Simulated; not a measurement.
# Er2Ge2Ti2, PBE: a self-consistent calculation at fixed positions

Program: an electronic-structure code (development build), plane waves with its own PAW datasets. The cell is strained, with displaced atoms. It was generated, and needn't be a real material.

## Input

Lengths are in Å, energies in eV and positions fractional. Keys for the starting density, mixing and convergence are left out.

```yaml
crystal:
  lattice:
    - [3.982958, -0.081503, -0.028638]
    - [-0.081503, 4.084271, 0.032914]
    - [-0.053841, 0.06188, 7.435376]
  atoms:
    - { symbol: Er, position: [0.15755, 0.243614, 0.666267] }
    - { symbol: Er, position: [0.781423, 0.75145, 0.388041] }
    - { symbol: Ge, position: [0.305798, 0.299369, 0.288079] }
    - { symbol: Ge, position: [0.818344, 0.835637, 0.814845] }
    - { symbol: Ti, position: [0.724125, 0.292333, 0.956345] }
    - { symbol: Ti, position: [0.279823, 0.77569, 0.006286] }
kpoints:
  mp_grid: { grid: [5, 5, 3], shift: [0.5, 0.0, 0.5] }
magnetization:
  spin_polarized: false
scf:
  occupations: { method: fermi_dirac }
  lower_state_search: "off"
hamiltonian:
  pseudopotentials: { kind: paw }
  xc: pbe
basis:
  ecutwfc: 420
```

## Result

- Free energy: -37761.5449 eV per cell, -6293.5908 eV per atom (its zero depends on the PAW datasets)
- Energy extrapolated to zero smearing: -37760.9984 eV per cell
- Valence electrons: 96
- k-points at the start of the run: 38
- Spin: not polarised

Electrons near each atom are the smooth valence density's integral over a sphere (radii in Å: Er 1.40, Ge 1.40, Ti 1.40). The spheres may overlap, only waves up to 11 Å⁻¹ are summed, and the values aren't ionic charges.

| Atom | Electrons |
|---|---|
| Er 1 | 20.30 |
| Er 2 | 20.08 |
| Ge 3 | 13.04 |
| Ge 4 | 13.81 |
| Ti 5 | 11.24 |
| Ti 6 | 11.04 |

Long-wave Fourier components of the smooth valence density, as its integral over the cell times exp(-iG·r), in electrons:

| h k l | d, Å | Re | Im |
|---|---|---|---|
| 0 0 1 | 7.434 | -2.06 | 6.26 |
| 0 1 0 | 4.081 | 2.30 | -0.96 |
| 1 0 0 | 3.980 | 10.4 | 2.15 |
| 0 0 2 | 3.717 | -6.95 | 18.9 |
| 0 1 1 | 3.602 | 10.4 | 10.4 |
| 0 1 -1 | 3.554 | -6.84 | -5.73 |
| 1 0 -1 | 3.530 | -7.68 | -12.2 |
| 1 0 1 | 3.489 | -6.29 | 13.5 |
| 1 -1 0 | 2.909 | 31.8 | 2.61 |
| 1 1 0 | 2.794 | -24.1 | 5.13 |
| 0 1 2 | 2.770 | -24.7 | 13.3 |
| 1 0 -2 | 2.736 | 23.8 | 11.8 |
| 1 -1 -1 | 2.729 | -19.0 | -3.18 |
| 0 1 -2 | 2.727 | 21.6 | 11.6 |

This state isn't known to be the ground state.
